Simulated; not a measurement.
# I6Tl2Pb2, LDA: a self-consistent calculation at fixed positions

Program: an electronic-structure code (development build), plane waves with its own PAW datasets. The cell matches entry 7221381 of the Crystallography Open Database, at 1.008 times its volume per atom.

## Input

Lengths are in Å, energies in eV and positions fractional. Keys for the starting density, mixing and convergence are left out.

```yaml
crystal:
  lattice:
    - [4.637251, 0.0, 0.0]
    - [2.318626, -7.462215, 0.0]
    - [0.0, 0.0, -11.888408]
  atoms:
    - { symbol: I, position: [0.9224, 0.1552, 0.75] }
    - { symbol: I, position: [0.0776, 0.8448, 0.25] }
    - { symbol: Tl, position: [0.2489, 0.5022, 0.75] }
    - { symbol: Tl, position: [0.7511, 0.4978, 0.25] }
    - { symbol: I, position: [0.6436, 0.7128, 0.9435] }
    - { symbol: I, position: [0.3564, 0.2872, 0.4435] }
    - { symbol: I, position: [0.3564, 0.2872, 0.0565] }
    - { symbol: I, position: [0.6436, 0.7128, 0.5565] }
    - { symbol: Pb, position: [0.0, 0.0, 0.0] }
    - { symbol: Pb, position: [0.0, 0.0, 0.5] }
kpoints:
  mp_grid: { grid: [4, 3, 2], shift: [0.5, 0.0, 0.5] }
magnetization:
  spin_polarized: false
scf:
  occupations: { method: methfessel_paxton, width: 0.0385 }
  lower_state_search: "off"
hamiltonian:
  pseudopotentials: { kind: paw }
  xc: lda
basis:
  ecutwfc: 420
```

## Result

- Free energy: -89638.5449 eV per cell, -8963.8545 eV per atom (its zero depends on the PAW datasets)
- Energy extrapolated to zero smearing: -89638.5449 eV per cell
- Valence electrons: 156
- k-points at the start of the run: 6
- Spin: not polarised

Electrons near each atom are the smooth valence density's integral over a sphere (radii in Å: I 1.40, Tl 1.40, Pb 1.40). The spheres may overlap, only waves up to 11 Å⁻¹ are summed, and the values aren't ionic charges.

| Atom | Electrons |
|---|---|
| I 1 | 15.07 |
| I 2 | 15.07 |
| Tl 3 | 11.11 |
| Tl 4 | 11.11 |
| I 5 | 15.07 |
| I 6 | 15.07 |
| I 7 | 15.07 |
| I 8 | 15.07 |
| Pb 9 | 11.84 |
| Pb 10 | 11.84 |

Long-wave Fourier components of the smooth valence density, as its integral over the cell times exp(-iG·r), in electrons:

| h k l | d, Å | Re | Im |
|---|---|---|---|
| 0 1 0 | 7.462 | 4.71 | 0.00 |
| 0 1 1 | 6.320 | 4.21 | 0.00 |
| 0 1 -1 | 6.320 | -4.21 | 0.00 |
| 0 0 2 | 5.944 | 16.6 | 0.00 |
| 0 1 2 | 4.649 | 15.3 | 0.00 |
| 0 1 -2 | 4.649 | 15.3 | 0.00 |
| 1 0 0 | 4.428 | 10.7 | 0.00 |
| 1 1 0 | 4.428 | 10.7 | 0.00 |
| 1 0 1 | 4.150 | -7.71 | 0.00 |
| 1 0 -1 | 4.150 | 7.71 | 0.00 |
| 1 1 1 | 4.150 | 7.71 | 0.00 |
| 1 1 -1 | 4.150 | -7.71 | 0.00 |
| 0 2 0 | 3.731 | -16.7 | 0.00 |
| 0 2 1 | 3.560 | 29.1 | 0.00 |

This state isn't known to be the ground state.
